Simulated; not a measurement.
# Hg3Sr3O6, r2SCAN: a self-consistent calculation at fixed positions

Program: an electronic-structure code (development build), plane waves with its own PAW datasets. The cell is a known structure type with other elements put in, at an estimated volume, with no exact symmetry. It was generated, and needn't be a real material.

## Input

Lengths are in Å, energies in eV and positions fractional. Keys for the starting density, mixing and convergence are left out.

```yaml
crystal:
  lattice:
    - [3.89593937, 0.00318782, -0.0237354]
    - [-1.94520867, 3.42069576, 0.01098716]
    - [-0.1175907, -0.00503832, 19.50687212]
  atoms:
    - { symbol: Hg, position: [0.396769, 0.993823, 0.681311] }
    - { symbol: Hg, position: [0.007738, 0.448794, 0.319313] }
    - { symbol: Hg, position: [0.522353, 0.611827, 0.002744] }
    - { symbol: Sr, position: [0.362434, 0.007911, 0.161491] }
    - { symbol: Sr, position: [0.070411, 0.388804, 0.843058] }
    - { symbol: Sr, position: [0.65446, 0.667357, 0.506652] }
    - { symbol: O, position: [0.679435, 0.621626, 0.095295] }
    - { symbol: O, position: [0.39718, 0.036889, 0.773752] }
    - { symbol: O, position: [0.032744, 0.399823, 0.437007] }
    - { symbol: O, position: [0.634588, 0.687295, 0.894936] }
    - { symbol: O, position: [0.978925, 0.411572, 0.231508] }
    - { symbol: O, position: [0.385131, 0.966016, 0.579821] }
kpoints:
  mp_grid: { grid: [5, 5, 1], shift: [0.0, 0.5, 0.5] }
magnetization:
  spin_polarized: false
scf:
  occupations: { method: fermi_dirac }
  lower_state_search: "off"
hamiltonian:
  pseudopotentials: { kind: paw }
  xc: r2scan
basis:
  ecutwfc: 500
```

## Result

- Free energy: -55562.8082 eV per cell, -4630.2340 eV per atom (its zero depends on the PAW datasets)
- Energy extrapolated to zero smearing: -55562.7957 eV per cell
- Valence electrons: 126
- k-points at the start of the run: 13
- Spin: not polarised

Electrons near each atom are the smooth valence density's integral over a sphere (radii in Å: Hg 1.40, Sr 1.40, O 0.95). The spheres may overlap, only waves up to 11 Å⁻¹ are summed, and the values aren't ionic charges.

| Atom | Electrons |
|---|---|
| Hg 1 | 19.09 |
| Hg 2 | 19.12 |
| Hg 3 | 18.80 |
| Sr 4 | 8.04 |
| Sr 5 | 8.16 |
| Sr 6 | 8.02 |
| O 7 | 5.70 |
| O 8 | 5.77 |
| O 9 | 5.52 |
| O 10 | 5.62 |
| O 11 | 5.89 |
| O 12 | 5.64 |

Long-wave Fourier components of the smooth valence density, as the integral over the cell of the density times exp(-iG·r), in electrons:

| h k l | d, Å | Re | Im |
|---|---|---|---|
| 0 0 1 | 19.506 | 4.34 | 0.85 |
| 0 0 2 | 9.753 | -4.51 | -1.20 |
| 0 0 3 | 6.502 | 17.3 | 0.80 |
| 0 0 4 | 4.876 | 6.80 | -2.92 |
| 0 0 5 | 3.901 | -9.64 | -3.87 |
| 0 1 0 | 3.422 | -15.2 | 8.38 |
| 1 0 0 | 3.388 | -15.7 | -7.37 |
| 1 -1 0 | 3.383 | -18.5 | 4.78 |
| 0 1 -1 | 3.371 | -6.50 | -18.3 |
| 0 1 1 | 3.370 | -17.8 | 41.0 |
| 1 0 -1 | 3.344 | -26.3 | 35.7 |
| 1 -1 -1 | 3.339 | 16.1 | 3.61 |
| 1 0 1 | 3.332 | -6.14 | -20.2 |
| 1 -1 1 | 3.328 | 36.5 | 9.69 |

This state isn't known to be the ground state.
